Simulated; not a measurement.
# Ta4Se4Te4Ga, PBEsol: a self-consistent calculation at fixed positions

Program: an electronic-structure code (development build), plane waves with its own PAW datasets. The cell is a known structure type with other elements put in, then strained and with its atoms displaced. It was generated, and needn't be a real material.

## Input

Lengths are in Å, energies in eV and positions fractional. Keys for the starting density, mixing and convergence are left out.

```yaml
crystal:
  lattice:
    - [-0.152487, 5.551672, 5.436382]
    - [5.177586, 0.049171, 5.234724]
    - [5.255177, 5.427604, -0.02842]
  atoms:
    - { symbol: Ta, position: [0.411214, 0.419516, 0.410157] }
    - { symbol: Ta, position: [0.793675, 0.400217, 0.417432] }
    - { symbol: Ta, position: [0.396961, 0.415621, 0.782069] }
    - { symbol: Ta, position: [0.400087, 0.797037, 0.390117] }
    - { symbol: Se, position: [0.636887, 0.614337, 0.6136] }
    - { symbol: Se, position: [0.103744, 0.656653, 0.626265] }
    - { symbol: Se, position: [0.677654, 0.606871, 0.084911] }
    - { symbol: Se, position: [0.626508, 0.083138, 0.661324] }
    - { symbol: Te, position: [0.17332, 0.091447, 0.125289] }
    - { symbol: Te, position: [0.575463, 0.196075, 0.092816] }
    - { symbol: Te, position: [0.117168, 0.155887, 0.59598] }
    - { symbol: Te, position: [0.145429, 0.575994, 0.16361] }
    - { symbol: Ga, position: [0.001187, 0.992575, 0.005479] }
kpoints:
  mp_grid: { grid: [3, 3, 3], shift: [0.0, 0.5, 0.0] }
magnetization:
  spin_polarized: false
scf:
  occupations: { method: gaussian, width: 0.0229 }
  lower_state_search: "off"
hamiltonian:
  pseudopotentials: { kind: paw }
  xc: pbesol
basis:
  ecutwfc: 420
```

## Result

- Free energy: -92277.0047 eV per cell, -7098.2311 eV per atom (its zero depends on the PAW datasets)
- Energy extrapolated to zero smearing: -92277.0026 eV per cell
- Valence electrons: 193
- k-points at the start of the run: 14
- Spin: not polarised

Electrons near each atom are the smooth valence density's integral over a sphere (radii in Å: Ta 1.40, Se 1.40, Te 1.40, Ga 1.40). The spheres may overlap, only waves up to 11 Å⁻¹ are summed, and the values aren't ionic charges.

| Atom | Electrons |
|---|---|
| Ta 1 | 11.44 |
| Ta 2 | 11.53 |
| Ta 3 | 11.55 |
| Ta 4 | 11.42 |
| Se 5 | 15.63 |
| Se 6 | 15.29 |
| Se 7 | 15.12 |
| Se 8 | 15.12 |
| Te 9 | 14.30 |
| Te 10 | 14.23 |
| Te 11 | 14.25 |
| Te 12 | 14.26 |
| Ga 13 | 12.24 |

Long-wave Fourier components of the smooth valence density, as its integral over the cell times exp(-iG·r), in electrons:

| h k l | d, Å | Re | Im |
|---|---|---|---|
| 1 0 0 | 6.383 | -13.8 | -9.20 |
| 0 0 1 | 6.193 | -12.3 | -4.61 |
| 1 1 1 | 6.142 | -17.2 | 9.10 |
| 0 1 0 | 6.069 | -18.7 | -8.46 |
| 1 0 1 | 5.463 | 3.07 | -0.71 |
| 1 1 0 | 5.344 | 17.7 | -0.66 |
| 0 1 1 | 5.289 | 20.1 | -0.58 |
| 2 1 1 | 3.882 | 16.1 | -1.73 |
| 1 0 -1 | 3.842 | 15.9 | 3.57 |
| 1 -1 0 | 3.824 | 15.7 | -12.9 |
| 1 1 2 | 3.775 | 15.4 | -10.1 |
| 0 1 -1 | 3.761 | 15.3 | -9.81 |
| 1 2 1 | 3.681 | 15.3 | -15.4 |
| 2 0 1 | 3.333 | 13.1 | 1.82 |

This state isn't known to be the ground state.
